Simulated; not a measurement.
# Al12Be3, a composed functional: a self-consistent calculation at fixed positions

Program: an electronic-structure code (development build), plane waves with its own PAW datasets. The cell is a crystal's, with a point defect. It was generated, and needn't be a real material.

## Input

Lengths are in Å, energies in eV and positions fractional. Keys for the starting density, mixing and convergence are left out.

```yaml
crystal:
  lattice:
    - [5.139213, 0.001167, -0.005037]
    - [2.567637, -8.608666, -0.04934]
    - [0.92048, -0.026829, -5.010017]
  atoms:
    - { symbol: Al, position: [0.245152, 0.272464, 0.193963] }
    - { symbol: Be, position: [0.58912, 0.723615, 0.182838] }
    - { symbol: Al, position: [0.324763, 0.982955, 0.029476] }
    - { symbol: Be, position: [0.803734, 0.976374, 0.858613] }
    - { symbol: Al, position: [0.623443, 0.99623, 0.398558] }
    - { symbol: Al, position: [0.812757, 0.25158, 0.097159] }
    - { symbol: Al, position: [0.025682, 0.741676, 0.040731] }
    - { symbol: Al, position: [0.361706, 0.257913, 0.696594] }
    - { symbol: Al, position: [0.679872, 0.736737, 0.650784] }
    - { symbol: Be, position: [0.990677, 0.149286, 0.528562] }
    - { symbol: Al, position: [0.154799, 0.856196, 0.599748] }
    - { symbol: Al, position: [0.870874, 0.473954, 0.400859] }
    - { symbol: Al, position: [0.341455, 0.51957, 0.393127] }
    - { symbol: Al, position: [0.051101, 0.518272, 0.894602] }
    - { symbol: Al, position: [0.436647, 0.522263, 0.894912] }
kpoints:
  mp_grid: { grid: [4, 2, 4], shift: [0.5, 0.0, 0.5] }
magnetization:
  spin_polarized: false
scf:
  occupations: { method: fermi_dirac }
  lower_state_search: "off"
hamiltonian:
  pseudopotentials: { kind: paw }
  xc: { exchange: rpw86, correlation: pbe }
basis:
  ecutwfc: 420
```

## Result

- Free energy: -6854.9793 eV per cell, -456.9986 eV per atom (its zero depends on the PAW datasets)
- Energy extrapolated to zero smearing: -6854.8696 eV per cell
- Valence electrons: 42
- k-points at the start of the run: 16
- Spin: not polarised

Electrons near each atom are the smooth valence density's integral over a sphere (radii in Å: Al 1.40, Be 1.31). The spheres may overlap, only waves up to 11 Å⁻¹ are summed, and the values aren't ionic charges.

| Atom | Electrons |
|---|---|
| Al 1 | 2.60 |
| Be 2 | 1.93 |
| Al 3 | 2.09 |
| Be 4 | 2.04 |
| Al 5 | 2.10 |
| Al 6 | 2.11 |
| Al 7 | 2.59 |
| Al 8 | 2.20 |
| Al 9 | 2.28 |
| Be 10 | 1.73 |
| Al 11 | 2.29 |
| Al 12 | 2.40 |
| Al 13 | 2.36 |
| Al 14 | 2.88 |
| Al 15 | 2.65 |

Long-wave Fourier components of the smooth valence density, as its integral over the cell times exp(-iG·r), in electrons:

| h k l | d, Å | Re | Im |
|---|---|---|---|
| 0 1 0 | 8.609 | -1.79 | 0.92 |
| 0 0 1 | 5.009 | 1.14 | -0.23 |
| 1 0 0 | 4.852 | 0.53 | -1.29 |
| 1 1 0 | 4.846 | -2.00 | 1.16 |
| 0 1 1 | 4.350 | -2.03 | 1.10 |
| 0 1 -1 | 4.309 | 0.86 | -0.19 |
| 0 2 0 | 4.304 | 0.64 | 0.17 |
| 1 1 1 | 3.840 | -1.74 | 1.76 |
| 1 0 1 | 3.828 | 0.88 | -0.28 |
| 1 -1 0 | 3.797 | 1.19 | 1.67 |
| 1 2 0 | 3.788 | 0.01 | -0.21 |
| 0 2 1 | 3.282 | -0.46 | 0.44 |
| 1 2 1 | 3.254 | -1.03 | 0.03 |
| 0 2 -1 | 3.247 | -0.08 | -0.60 |

This state isn't known to be the ground state.
